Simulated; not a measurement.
# Y4C4I4, a composed functional: a self-consistent calculation at fixed positions

Program: an electronic-structure code (development build), plane waves with its own PAW datasets. The cell is strained, with displaced atoms. It was generated, and needn't be a real material.

## Input

Lengths are in Å, energies in eV and positions fractional. Keys for the starting density, mixing and convergence are left out.

```yaml
crystal:
  lattice:
    - [3.565081, 5.543569, -0.015435]
    - [3.589579, -1.86301, 0.071024]
    - [-3.179802, -1.725725, -10.323962]
  atoms:
    - { symbol: "Y", position: [0.013638, 0.174186, 0.877083] }
    - { symbol: "Y", position: [0.529697, 0.636763, 0.863919] }
    - { symbol: "Y", position: [0.504086, 0.307668, 0.131163] }
    - { symbol: "Y", position: [9.6e-05, 0.853321, 0.142158] }
    - { symbol: C, position: [0.190473, 0.629977, 0.965336] }
    - { symbol: C, position: [0.706886, 0.122096, 0.973943] }
    - { symbol: C, position: [0.30681, 0.843021, 0.021153] }
    - { symbol: C, position: [0.825715, 0.385424, 0.03382] }
    - { symbol: I, position: [0.749294, 0.921355, 0.336957] }
    - { symbol: I, position: [0.248502, 0.396356, 0.325756] }
    - { symbol: I, position: [0.744281, 0.574215, 0.664558] }
    - { symbol: I, position: [0.262666, 0.097155, 0.670968] }
kpoints:
  mp_grid: { grid: [3, 5, 2], shift: [0.0, 0.0, 0.0] }
magnetization:
  spin_polarized: false
scf:
  occupations: { method: fermi_dirac }
  lower_state_search: "off"
hamiltonian:
  pseudopotentials: { kind: paw }
  xc: { exchange: { b88: 0.71, slater: 0.29 }, correlation: pbe }
basis:
  ecutwfc: 420
```

## Result

- Free energy: -46124.2107 eV per cell, -3843.6842 eV per atom (its zero depends on the PAW datasets)
- Energy extrapolated to zero smearing: -46124.1656 eV per cell
- Valence electrons: 128
- k-points at the start of the run: 16
- Spin: not polarised

Electrons near each atom are the smooth valence density's integral over a sphere (radii in Å: Y 1.40, C 1.06, I 1.40). The spheres may overlap, only waves up to 11 Å⁻¹ are summed, and the values aren't ionic charges.

| Atom | Electrons |
|---|---|
| Y 1 | 9.13 |
| Y 2 | 9.03 |
| Y 3 | 9.02 |
| Y 4 | 9.08 |
| C 5 | 4.66 |
| C 6 | 4.27 |
| C 7 | 4.63 |
| C 8 | 4.29 |
| I 9 | 15.16 |
| I 10 | 15.20 |
| I 11 | 15.16 |
| I 12 | 15.16 |

Long-wave Fourier components of the smooth valence density, as its integral over the cell times exp(-iG·r), in electrons:

| h k l | d, Å | Re | Im |
|---|---|---|---|
| 0 0 1 | 10.299 | 10.5 | -0.53 |
| 1 0 0 | 6.308 | -0.75 | 1.17 |
| 1 0 -1 | 6.194 | 2.07 | 1.67 |
| 0 0 2 | 5.149 | -19.4 | 0.13 |
| 1 0 1 | 4.819 | 1.18 | -2.93 |
| 1 0 -2 | 4.670 | 1.81 | 0.64 |
| 0 1 0 | 3.959 | 0.05 | -4.37 |
| 0 1 -1 | 3.946 | 0.03 | 3.27 |
| 1 1 -1 | 3.583 | -24.0 | -0.35 |
| 1 0 2 | 3.539 | 1.02 | 3.26 |
| 0 1 1 | 3.487 | -0.91 | -3.49 |
| 0 1 -2 | 3.461 | 0.75 | 1.50 |
| 1 0 -3 | 3.440 | -2.41 | -2.95 |
| 0 0 3 | 3.433 | 34.9 | 1.94 |

This state isn't known to be the ground state.
